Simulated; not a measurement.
# O2Cs2Se6Li2, a composed functional: a self-consistent calculation at fixed positions

Program: an electronic-structure code (development build), plane waves with its own PAW datasets. The cell is a known structure type with other elements put in, at an estimated volume. It was generated, and needn't be a real material.

## Input

Lengths are in Å, energies in eV and positions fractional. Keys for the starting density, mixing and convergence are left out.

```yaml
crystal:
  lattice:
    - [4.040951, 0.0, 0.0]
    - [2.020475, -7.589972, 0.0]
    - [0.0, 0.0, -10.698137]
  atoms:
    - { symbol: O, position: [0.0, 0.0, 0.0] }
    - { symbol: O, position: [0.0, 0.0, 0.5] }
    - { symbol: Cs, position: [0.74053, 0.51894, 0.75] }
    - { symbol: Cs, position: [0.25947, 0.48106, 0.25] }
    - { symbol: Se, position: [0.37981, 0.24038, 0.93795] }
    - { symbol: Se, position: [0.62019, 0.75962, 0.43795] }
    - { symbol: Se, position: [0.62019, 0.75962, 0.06205] }
    - { symbol: Se, position: [0.37981, 0.24038, 0.56205] }
    - { symbol: Se, position: [0.05473, 0.89054, 0.75] }
    - { symbol: Se, position: [0.94527, 0.10946, 0.25] }
    - { symbol: Li, position: [0.45985, 0.0803, 0.75] }
    - { symbol: Li, position: [0.54015, 0.9197, 0.25] }
kpoints:
  mp_grid: { grid: [5, 3, 2], shift: [0.0, 0.5, 0.5] }
magnetization:
  spin_polarized: false
scf:
  occupations: { method: fermi_dirac }
  lower_state_search: "off"
hamiltonian:
  pseudopotentials: { kind: paw }
  xc: { exchange: r2scan, correlation: pbesol }
basis:
  ecutwfc: 500
```

## Result

- Free energy: -45838.9732 eV per cell, -3819.9144 eV per atom (its zero depends on the PAW datasets)
- Energy extrapolated to zero smearing: -45838.8326 eV per cell
- Valence electrons: 132
- k-points at the start of the run: 8
- Spin: not polarised

Electrons near each atom are the smooth valence density's integral over a sphere (radii in Å: O 0.95, Cs 1.40, Se 1.40, Li 1.40). The spheres may overlap, only waves up to 11 Å⁻¹ are summed, and the values aren't ionic charges.

| Atom | Electrons |
|---|---|
| O 1 | 5.18 |
| O 2 | 5.18 |
| Cs 3 | 6.70 |
| Cs 4 | 6.70 |
| Se 5 | 14.66 |
| Se 6 | 14.66 |
| Se 7 | 14.66 |
| Se 8 | 14.66 |
| Se 9 | 14.69 |
| Se 10 | 14.69 |
| Li 11 | 3.11 |
| Li 12 | 3.11 |

Long-wave Fourier components of the smooth valence density, as its integral over the cell times exp(-iG·r), in electrons:

| h k l | d, Å | Re | Im |
|---|---|---|---|
| 0 1 0 | 7.590 | 28.4 | 0.00 |
| 0 1 1 | 6.190 | 4.42 | 0.00 |
| 0 1 -1 | 6.190 | -4.42 | 0.00 |
| 0 0 2 | 5.349 | 5.56 | 0.00 |
| 0 1 2 | 4.372 | -1.61 | 0.00 |
| 0 1 -2 | 4.372 | -1.61 | 0.00 |
| 1 1 0 | 3.905 | -7.91 | 0.00 |
| 1 0 0 | 3.905 | -7.91 | 0.00 |
| 0 2 0 | 3.795 | -23.8 | 0.00 |
| 1 0 1 | 3.668 | 13.5 | 0.00 |
| 1 0 -1 | 3.668 | -13.5 | 0.00 |
| 1 1 1 | 3.668 | -13.5 | 0.00 |
| 1 1 -1 | 3.668 | 13.5 | 0.00 |
| 0 2 1 | 3.577 | -15.7 | 0.00 |

This state isn't known to be the ground state.
